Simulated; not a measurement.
# Te2Cu3O6Br2, PBE: a self-consistent calculation at fixed positions

Program: an electronic-structure code (development build), plane waves with its own PAW datasets. The cell is a slab in vacuum. It was generated, and needn't be a real material.

## Input

Lengths are in Å, energies in eV and positions fractional. Keys for the starting density, mixing and convergence are left out.

```yaml
crystal:
  lattice:
    - [5.594585, 0.0, 0.0]
    - [1.974919, -8.027346, 0.0]
    - [0.0, 0.0, 14.413911]
  atoms:
    - { symbol: Te, position: [0.963473, 0.846666, 0.303628] }
    - { symbol: Te, position: [0.528627, 0.268841, 0.155607] }
    - { symbol: Cu, position: [0.161572, 0.699172, 0.097565] }
    - { symbol: Cu, position: [0.950566, 0.323841, 0.045648] }
    - { symbol: O, position: [0.710369, 0.722315, 0.336154] }
    - { symbol: O, position: [0.496665, 0.457593, 0.285616] }
    - { symbol: O, position: [0.763097, 0.383249, 0.148477] }
    - { symbol: O, position: [0.016791, 0.686542, 0.191027] }
    - { symbol: Cu, position: [0.709884, 0.562426, 0.237939] }
    - { symbol: O, position: [0.281314, 0.396332, 0.123695] }
    - { symbol: O, position: [0.826019, 0.645615, 0.020799] }
    - { symbol: Br, position: [0.361876, 0.939198, 0.151515] }
    - { symbol: Br, position: [0.144832, 0.219263, 0.338223] }
kpoints:
  mp_grid: { grid: [4, 3, 1], shift: [0.5, 0.5, 0.0] }
magnetization:
  spin_polarized: false
scf:
  occupations: { method: fermi_dirac }
  lower_state_search: "off"
hamiltonian:
  pseudopotentials: { kind: paw }
  xc: pbe
basis:
  ecutwfc: 420
```

## Result

- Free energy: -42787.6248 eV per cell, -3291.3558 eV per atom (its zero depends on the PAW datasets)
- Energy extrapolated to zero smearing: -42787.4119 eV per cell
- Valence electrons: 139
- k-points at the start of the run: 6
- Spin: not polarised

Electrons near each atom are the smooth valence density's integral over a sphere (radii in Å: Te 1.40, Cu 1.40, O 0.95, Br 1.40). The spheres may overlap, only waves up to 11 Å⁻¹ are summed, and the values aren't ionic charges.

| Atom | Electrons |
|---|---|
| Te 1 | 13.98 |
| Te 2 | 15.51 |
| Cu 3 | 19.16 |
| Cu 4 | 18.36 |
| O 5 | 5.53 |
| O 6 | 5.46 |
| O 7 | 5.86 |
| O 8 | 5.76 |
| Cu 9 | 19.02 |
| O 10 | 5.97 |
| O 11 | 5.25 |
| Br 12 | 6.01 |
| Br 13 | 5.90 |

Long-wave Fourier components of the smooth valence density, as its integral over the cell times exp(-iG·r), in electrons:

| h k l | d, Å | Re | Im |
|---|---|---|---|
| 0 0 1 | 14.414 | 49.8 | -99.5 |
| 0 1 0 | 8.027 | -38.4 | 8.46 |
| 0 0 2 | 7.207 | -25.7 | -42.7 |
| 0 1 1 | 7.013 | -11.3 | 16.9 |
| 0 1 -1 | 7.013 | -34.1 | -34.3 |
| 1 0 0 | 5.433 | 21.3 | 13.9 |
| 0 1 2 | 5.363 | -5.77 | 6.01 |
| 0 1 -2 | 5.363 | 15.2 | -36.4 |
| 1 1 0 | 5.100 | 3.25 | -1.57 |
| 1 0 1 | 5.083 | 26.3 | -9.15 |
| 1 0 -1 | 5.083 | 1.38 | 1.43 |
| 1 1 1 | 4.808 | 6.99 | -7.93 |
| 1 1 -1 | 4.808 | -0.69 | 4.10 |
| 0 0 3 | 4.805 | 1.36 | -12.0 |

This state isn't known to be the ground state.
